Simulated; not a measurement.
# Co2FeBC5N6, r2SCAN +U: a self-consistent calculation at fixed positions

Program: an electronic-structure code (development build), plane waves with its own PAW datasets. The cell is a crystal's, with a point defect. It was generated, and needn't be a real material.

## Input

Lengths are in Å, energies in eV and positions fractional. Keys for the starting density, mixing and convergence are left out.

```yaml
crystal:
  lattice:
    - [-0.009361, 4.980601, 4.98362]
    - [4.978652, -0.006856, 4.981116]
    - [4.974982, 4.974427, -0.003187]
  atoms:
    - { symbol: Co, position: [0.498464, 0.512544, 0.483167], spin: 3.0 }
    - { symbol: Co, position: [0.26208, 0.247666, 0.24788], spin: -3.0 }
    - { symbol: Fe, position: [0.004598, 0.028914, 0.991314], spin: 4.0 }
    - { symbol: B, position: [0.789016, 0.168723, 0.197558] }
    - { symbol: C, position: [0.813847, 0.19475, 0.797838] }
    - { symbol: C, position: [0.196755, 0.832, 0.806008] }
    - { symbol: C, position: [0.208621, 0.817219, 0.168487] }
    - { symbol: C, position: [0.820914, 0.804, 0.187809] }
    - { symbol: C, position: [0.182034, 0.184831, 0.809645] }
    - { symbol: "N", position: [0.667954, 0.346074, 0.321475] }
    - { symbol: "N", position: [0.704778, 0.292846, 0.674346] }
    - { symbol: "N", position: [0.322273, 0.662762, 0.716914] }
    - { symbol: "N", position: [0.331693, 0.67949, 0.295543] }
    - { symbol: "N", position: [0.694505, 0.681875, 0.300151] }
    - { symbol: "N", position: [0.335899, 0.293163, 0.683728] }
kpoints:
  mp_grid: { grid: [3, 3, 3], shift: [0.0, 0.0, 0.0] }
magnetization:
  spin_polarized: true
scf:
  occupations: { method: fermi_dirac }
hamiltonian:
  pseudopotentials: { kind: paw }
  xc: r2scan
  hubbard:
    projectors: all-electron-ortho-atomic
    sites:
      - { species: Co, l: d, u_eff: 5.98 }
      - { species: Fe, l: d, u_eff: 4.31 }
total_charge: 2
basis:
  ecutwfc: 500
```

## Result

- Free energy: -18454.3962 eV per cell, -1230.2931 eV per atom (its zero depends on the PAW datasets)
- Energy extrapolated to zero smearing: -18454.3710 eV per cell
- Valence electrons: 101
- k-points at the start of the run: 14
- Spin: collinear
- Total spin moment of the cell: about -1.0 μB

Electrons near each atom are the smooth valence density's integral over a sphere (radii in Å: Co 1.39, Fe 1.40, B 1.15, C 1.06, N 1.02). The spheres may overlap, only waves up to 11 Å⁻¹ are summed, and the values aren't ionic charges. The spin moments are the program's own, from other spheres that don't overlap.

| Atom | Electrons | Spin moment, μB |
|---|---|---|
| Co 1 | 18.69 | 0.06 |
| Co 2 | 15.08 | -3.30 |
| Fe 3 | 17.67 | 0.98 |
| B 4 | 2.98 | -0.03 |
| C 5 | 4.56 | -0.01 |
| C 6 | 4.01 | -0.01 |
| C 7 | 4.24 | -0.02 |
| C 8 | 4.20 | -0.01 |
| C 9 | 4.28 | -0.05 |
| N 10 | 4.86 | 0.72 |
| N 11 | 5.31 | 0.03 |
| N 12 | 4.99 | 0.02 |
| N 13 | 5.24 | 0.03 |
| N 14 | 5.21 | 0.01 |
| N 15 | 5.00 | 0.11 |

Long-wave Fourier components of the smooth valence density, as its integral over the cell times exp(-iG·r), in electrons:

| h k l | d, Å | Re | Im |
|---|---|---|---|
| 1 0 0 | 5.760 | -6.81 | -15.8 |
| 0 1 0 | 5.756 | -4.24 | -15.5 |
| 0 0 1 | 5.750 | -2.95 | -14.2 |
| 1 1 1 | 5.745 | -3.29 | 13.2 |
| 1 1 0 | 4.984 | 32.0 | -3.97 |
| 0 1 1 | 4.981 | 35.2 | 3.13 |
| 1 0 1 | 4.981 | 31.9 | 1.94 |
| 1 -1 0 | 3.527 | 35.3 | 0.59 |
| 1 0 -1 | 3.525 | 34.2 | -6.55 |
| 0 1 -1 | 3.523 | 31.0 | -4.57 |
| 2 1 1 | 3.523 | 32.4 | -3.24 |
| 1 2 1 | 3.521 | 35.8 | -3.68 |
| 1 1 2 | 3.518 | 34.5 | 1.74 |
| 1 -1 -1 | 3.007 | 1.63 | 16.3 |

This state isn't known to be the ground state.
